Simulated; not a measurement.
# Cl6Co2, r2SCAN +U with spin-orbit coupling: a self-consistent calculation at fixed positions

Program: an electronic-structure code (development build), plane waves with its own PAW datasets. The cell is a known structure type with other elements put in, at an estimated volume. It was generated, and needn't be a real material.

## Input

Lengths are in Å, energies in eV and positions fractional. Keys for the starting density, mixing and convergence are left out.

```yaml
crystal:
  lattice:
    - [6.075974, 0.0, 0.0]
    - [-3.037987, 5.261953, 0.0]
    - [0.0, 0.0, 5.607752]
  atoms:
    - { symbol: Cl, position: [0.31, 0.0, 0.25] }
    - { symbol: Cl, position: [0.31, 0.31, 0.75] }
    - { symbol: Cl, position: [0.0, 0.31, 0.25] }
    - { symbol: Cl, position: [0.69, 0.0, 0.75] }
    - { symbol: Cl, position: [0.69, 0.69, 0.25] }
    - { symbol: Cl, position: [0.0, 0.69, 0.75] }
    - { symbol: Co, position: [0.0, 0.0, 0.0], spin: 3, spin_axis: [0.0, 0.0, 1.0] }
    - { symbol: Co, position: [0.0, 0.0, 0.5], spin: 3, spin_axis: [0.0, 0.0, 1.0] }
kpoints:
  mp_grid: { grid: [4, 4, 3], shift: [0.0, 0.0, 0.5] }
magnetization:
  noncollinear: true
  spin_orbit: true
scf:
  occupations: { method: fermi_dirac }
hamiltonian:
  pseudopotentials: { kind: paw_fr }
  xc: r2scan
  hubbard:
    projectors: all-electron-ortho-atomic
    sites: [{ species: Co, l: d, u_eff: 2.13 }]
basis:
  ecutwfc: 500
```

## Result

- Free energy: -16763.3390 eV per cell, -2095.4174 eV per atom (its zero depends on the PAW datasets)
- Energy extrapolated to zero smearing: -16763.2422 eV per cell
- Valence electrons: 76
- k-points at the start of the run: 48 (the crystal's symmetry wasn't imposed)
- Spin: spinor wavefunctions
- Total spin moment of the cell: about (0.0, 0.0, 4.0) μB

Electrons near each atom are the smooth valence density's integral over a sphere (radii in Å: Cl 1.28, Co 1.39). The spheres may overlap, only waves up to 11 Å⁻¹ are summed, and the values aren't ionic charges. The spin moments are the program's own, under a smooth weight round each atom that overlaps its neighbours', so an atom can show some of a neighbour's spin and they needn't add up to the total.

| Atom | Electrons | Spin moment (x, y, z), μB |
|---|---|---|
| Cl 1 | 6.18 | 0.00, 0.00, -0.04 |
| Cl 2 | 6.18 | 0.00, 0.00, -0.04 |
| Cl 3 | 6.19 | 0.00, 0.00, -0.05 |
| Cl 4 | 6.18 | 0.00, 0.00, -0.04 |
| Cl 5 | 6.18 | 0.00, 0.00, -0.04 |
| Cl 6 | 6.19 | 0.00, 0.00, -0.05 |
| Co 7 | 16.48 | 0.00, 0.00, 2.14 |
| Co 8 | 16.48 | 0.00, 0.00, 2.14 |

Eigenvalues of the Hubbard occupation matrices (spin and orbital together):

- Co 7 3d: 0.07 0.23 0.24 0.89 0.90 0.99 0.99 0.99 1.00 1.00
- Co 8 3d: 0.07 0.23 0.24 0.89 0.90 0.99 0.99 0.99 1.00 1.00

Long-wave Fourier components of the smooth valence density, as its integral over the cell times exp(-iG·r), in electrons:

| h k l | d, Å | Re | Im |
|---|---|---|---|
| 0 1 0 | 5.262 | 32.9 | 0.00 |
| 1 0 0 | 5.262 | 32.9 | 0.00 |
| 1 -1 0 | 5.262 | 32.9 | 0.00 |
| 0 1 1 | 3.837 | -0.02 | 0.00 |
| 0 1 -1 | 3.837 | 0.02 | 0.00 |
| 1 -1 1 | 3.837 | 0.02 | 0.00 |
| 1 -1 -1 | 3.837 | -0.02 | 0.00 |
| 1 1 0 | 3.038 | 14.7 | 0.00 |
| 1 -2 0 | 3.038 | 14.7 | 0.00 |
| 2 -1 0 | 3.038 | 14.7 | 0.00 |
| 0 0 2 | 2.804 | 5.06 | 0.00 |
| 1 1 1 | 2.671 | -14.6 | 0.00 |
| 1 1 -1 | 2.671 | 14.6 | 0.00 |
| 1 -2 1 | 2.671 | -14.6 | 0.00 |

This state isn't known to be the ground state.
